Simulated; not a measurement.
# Ti2Cr4Se8, r2SCAN: a self-consistent calculation at fixed positions

Program: an electronic-structure code (development build), plane waves with its own PAW datasets. The cell is a known structure type with other elements put in, at an estimated volume. It was generated, and needn't be a real material.

## Input

Lengths are in Å, energies in eV and positions fractional. Keys for the starting density, mixing and convergence are left out.

```yaml
crystal:
  lattice:
    - [0.0, 5.255147, 5.255147]
    - [5.255147, 0.0, 5.255147]
    - [5.255147, 5.255147, 0.0]
  atoms:
    - { symbol: Ti, position: [0.0, 0.0, 0.0] }
    - { symbol: Ti, position: [0.25, 0.25, 0.25] }
    - { symbol: Cr, position: [0.625, 0.625, 0.625] }
    - { symbol: Cr, position: [0.125, 0.625, 0.625] }
    - { symbol: Cr, position: [0.625, 0.625, 0.125] }
    - { symbol: Cr, position: [0.625, 0.125, 0.625] }
    - { symbol: Se, position: [0.3849, 0.3849, 0.3849] }
    - { symbol: Se, position: [0.4047, 0.8651, 0.8651] }
    - { symbol: Se, position: [0.3849, 0.3849, 0.8453] }
    - { symbol: Se, position: [0.8651, 0.4047, 0.8651] }
    - { symbol: Se, position: [0.8453, 0.3849, 0.3849] }
    - { symbol: Se, position: [0.8651, 0.8651, 0.8651] }
    - { symbol: Se, position: [0.3849, 0.8453, 0.3849] }
    - { symbol: Se, position: [0.8651, 0.8651, 0.4047] }
kpoints:
  mp_grid: { grid: [3, 3, 3], shift: [0.0, 0.0, 0.0] }
magnetization:
  spin_polarized: false
scf:
  occupations: { method: fermi_dirac }
  lower_state_search: "off"
hamiltonian:
  pseudopotentials: { kind: paw }
  xc: r2scan
basis:
  ecutwfc: 500
```

## Result

- Free energy: -62368.5680 eV per cell, -4454.8977 eV per atom (its zero depends on the PAW datasets)
- Energy extrapolated to zero smearing: -62368.1757 eV per cell
- Valence electrons: 208
- k-points at the start of the run: 4
- Spin: not polarised

Electrons near each atom are the smooth valence density's integral over a sphere (radii in Å: Ti 1.40, Cr 1.40, Se 1.40). The spheres may overlap, only waves up to 11 Å⁻¹ are summed, and the values aren't ionic charges.

| Atom | Electrons |
|---|---|
| Ti 1 | 10.93 |
| Ti 2 | 10.93 |
| Cr 3 | 13.32 |
| Cr 4 | 13.32 |
| Cr 5 | 13.32 |
| Cr 6 | 13.32 |
| Se 7 | 15.24 |
| Se 8 | 15.24 |
| Se 9 | 15.24 |
| Se 10 | 15.24 |
| Se 11 | 15.24 |
| Se 12 | 15.24 |
| Se 13 | 15.24 |
| Se 14 | 15.24 |

Long-wave Fourier components of the smooth valence density, as its integral over the cell times exp(-iG·r), in electrons:

| h k l | d, Å | Re | Im |
|---|---|---|---|
| 0 0 1 | 6.068 | -14.9 | 14.9 |
| 0 1 0 | 6.068 | -14.9 | 14.9 |
| 1 0 0 | 6.068 | -14.9 | 14.9 |
| 1 1 1 | 6.068 | -14.9 | -14.9 |
| 0 1 -1 | 3.716 | 18.1 | 0.00 |
| 1 0 -1 | 3.716 | 18.1 | 0.00 |
| 1 1 2 | 3.716 | 18.1 | 0.00 |
| 1 -1 0 | 3.716 | 18.1 | 0.00 |
| 1 2 1 | 3.716 | 18.1 | 0.00 |
| 2 1 1 | 3.716 | 18.1 | 0.00 |
| 0 1 2 | 3.169 | 19.3 | 19.3 |
| 0 2 1 | 3.169 | 19.3 | 19.3 |
| 1 0 2 | 3.169 | 19.3 | 19.3 |
| 1 1 -1 | 3.169 | 19.3 | -19.3 |

This state isn't known to be the ground state.
